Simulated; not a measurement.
# Fe4As4S4, PBE: a self-consistent calculation at fixed positions

Program: an electronic-structure code (development build), plane waves with its own PAW datasets. The cell is a slab in vacuum. It was generated, and needn't be a real material.

## Input

Lengths are in Å, energies in eV and positions fractional. Keys for the starting density, mixing and convergence are left out.

```yaml
crystal:
  lattice:
    - [5.502057, 0.0, 0.0]
    - [-0.006093, -5.7032, 0.0]
    - [0.0, 0.0, 17.747486]
  atoms:
    - { symbol: Fe, position: [0.198849, 0.987606, 0.078302], spin: 4.0 }
    - { symbol: Fe, position: [0.450426, 0.973058, 0.20908], spin: 4.0 }
    - { symbol: Fe, position: [0.698315, 0.498403, 0.078783], spin: 4.0 }
    - { symbol: Fe, position: [0.962288, 0.476806, 0.20722], spin: 4.0 }
    - { symbol: As, position: [0.31301, 0.370691, 0.042417] }
    - { symbol: As, position: [0.348948, 0.606322, 0.240349] }
    - { symbol: As, position: [0.811991, 0.12327, 0.04466] }
    - { symbol: As, position: [0.848169, 0.849515, 0.24098] }
    - { symbol: S, position: [0.057373, 0.616997, 0.098393] }
    - { symbol: S, position: [0.597845, 0.358186, 0.188378] }
    - { symbol: S, position: [0.551758, 0.857282, 0.097962] }
    - { symbol: S, position: [0.096669, 0.120421, 0.18775] }
kpoints:
  mp_grid: { grid: [3, 3, 1], shift: [0.0, 0.5, 0.0] }
magnetization:
  spin_polarized: true
scf:
  occupations: { method: fermi_dirac }
hamiltonian:
  pseudopotentials: { kind: paw }
  xc: pbe
basis:
  ecutwfc: 420
```

## Result

- Free energy: -40954.6059 eV per cell, -3412.8838 eV per atom (its zero depends on the PAW datasets)
- Energy extrapolated to zero smearing: -40954.4538 eV per cell
- Valence electrons: 148
- k-points at the start of the run: 5
- Spin: collinear, with every site's spin moment under 0.01 μB

Electrons near each atom are the smooth valence density's integral over a sphere (radii in Å: Fe 1.40, As 1.40, S 1.32). The spheres may overlap, only waves up to 11 Å⁻¹ are summed, and the values aren't ionic charges.

| Atom | Electrons |
|---|---|
| Fe 1 | 16.43 |
| Fe 2 | 16.40 |
| Fe 3 | 16.50 |
| Fe 4 | 16.54 |
| As 5 | 14.23 |
| As 6 | 14.37 |
| As 7 | 14.20 |
| As 8 | 14.21 |
| S 9 | 5.79 |
| S 10 | 5.75 |
| S 11 | 5.78 |
| S 12 | 5.77 |

Long-wave Fourier components of the smooth valence density, as its integral over the cell times exp(-iG·r), in electrons:

| h k l | d, Å | Re | Im |
|---|---|---|---|
| 0 0 1 | 17.747 | 80.3 | -101 |
| 0 0 2 | 8.874 | -17.7 | -76.8 |
| 0 0 3 | 5.916 | -16.1 | -7.24 |
| 0 1 0 | 5.703 | -2.47 | 1.33 |
| 1 0 0 | 5.502 | 0.09 | -1.10 |
| 0 1 1 | 5.430 | 11.7 | -10.6 |
| 0 1 -1 | 5.430 | -12.3 | -15.3 |
| 1 0 1 | 5.255 | -0.78 | -0.63 |
| 1 0 -1 | 5.255 | 0.85 | -0.23 |
| 0 1 2 | 4.798 | -2.71 | -25.9 |
| 0 1 -2 | 4.798 | 6.99 | -27.0 |
| 1 0 2 | 4.676 | -0.52 | 0.21 |
| 1 0 -2 | 4.676 | 0.09 | 0.92 |
| 0 0 4 | 4.437 | 31.3 | -14.3 |

This state isn't known to be the ground state.
